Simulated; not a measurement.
# La2Ni2Ga4, PBE: a self-consistent calculation at fixed positions

Program: an electronic-structure code (development build), plane waves with its own PAW datasets. The cell is a known structure type with other elements put in, at an estimated volume. It was generated, and needn't be a real material.

## Input

Lengths are in Å, energies in eV and positions fractional. Keys for the starting density, mixing and convergence are left out.

```yaml
crystal:
  lattice:
    - [4.209485, 0.0, 0.0]
    - [2.104743, -5.375657, 0.0]
    - [0.0, 0.0, -7.219343]
  atoms:
    - { symbol: La, position: [0.4421, 0.1158, 0.25] }
    - { symbol: La, position: [0.5579, 0.8842, 0.75] }
    - { symbol: Ni, position: [0.2814, 0.4372, 0.75] }
    - { symbol: Ni, position: [0.7186, 0.5628, 0.25] }
    - { symbol: Ga, position: [0.1608, 0.6784, 0.4432] }
    - { symbol: Ga, position: [0.8392, 0.3216, 0.9432] }
    - { symbol: Ga, position: [0.8392, 0.3216, 0.5568] }
    - { symbol: Ga, position: [0.1608, 0.6784, 0.0568] }
kpoints:
  mp_grid: { grid: [5, 4, 3], shift: [0.5, 0.5, 0.0] }
magnetization:
  spin_polarized: false
scf:
  occupations: { method: fermi_dirac }
  lower_state_search: "off"
hamiltonian:
  pseudopotentials: { kind: paw }
  xc: pbe
basis:
  ecutwfc: 420
```

## Result

- Free energy: -39316.4614 eV per cell, -4914.5577 eV per atom (its zero depends on the PAW datasets)
- Energy extrapolated to zero smearing: -39316.3862 eV per cell
- Valence electrons: 110
- k-points at the start of the run: 20
- Spin: not polarised

Electrons near each atom are the smooth valence density's integral over a sphere (radii in Å: La 1.40, Ni 1.38, Ga 1.40). The spheres may overlap, only waves up to 11 Å⁻¹ are summed, and the values aren't ionic charges.

| Atom | Electrons |
|---|---|
| La 1 | 8.20 |
| La 2 | 8.20 |
| Ni 3 | 17.68 |
| Ni 4 | 17.68 |
| Ga 5 | 12.03 |
| Ga 6 | 12.03 |
| Ga 7 | 12.03 |
| Ga 8 | 12.03 |

Long-wave Fourier components of the smooth valence density, as its integral over the cell times exp(-iG·r), in electrons:

| h k l | d, Å | Re | Im |
|---|---|---|---|
| 0 1 0 | 5.376 | -38.6 | 0.00 |
| 0 1 1 | 4.312 | 16.9 | 0.00 |
| 0 1 -1 | 4.312 | -16.9 | 0.00 |
| 1 0 0 | 3.920 | 5.21 | 0.00 |
| 1 1 0 | 3.920 | 5.21 | 0.00 |
| 0 0 2 | 3.610 | -9.91 | 0.00 |
| 1 0 1 | 3.445 | 13.4 | 0.00 |
| 1 0 -1 | 3.445 | -13.4 | 0.00 |
| 1 1 1 | 3.445 | -13.4 | 0.00 |
| 1 1 -1 | 3.445 | 13.4 | 0.00 |
| 0 1 2 | 2.997 | 7.35 | 0.00 |
| 0 1 -2 | 2.997 | 7.35 | 0.00 |
| 1 -1 0 | 2.729 | -22.7 | 0.00 |
| 1 2 0 | 2.729 | -22.7 | 0.00 |

This state isn't known to be the ground state.
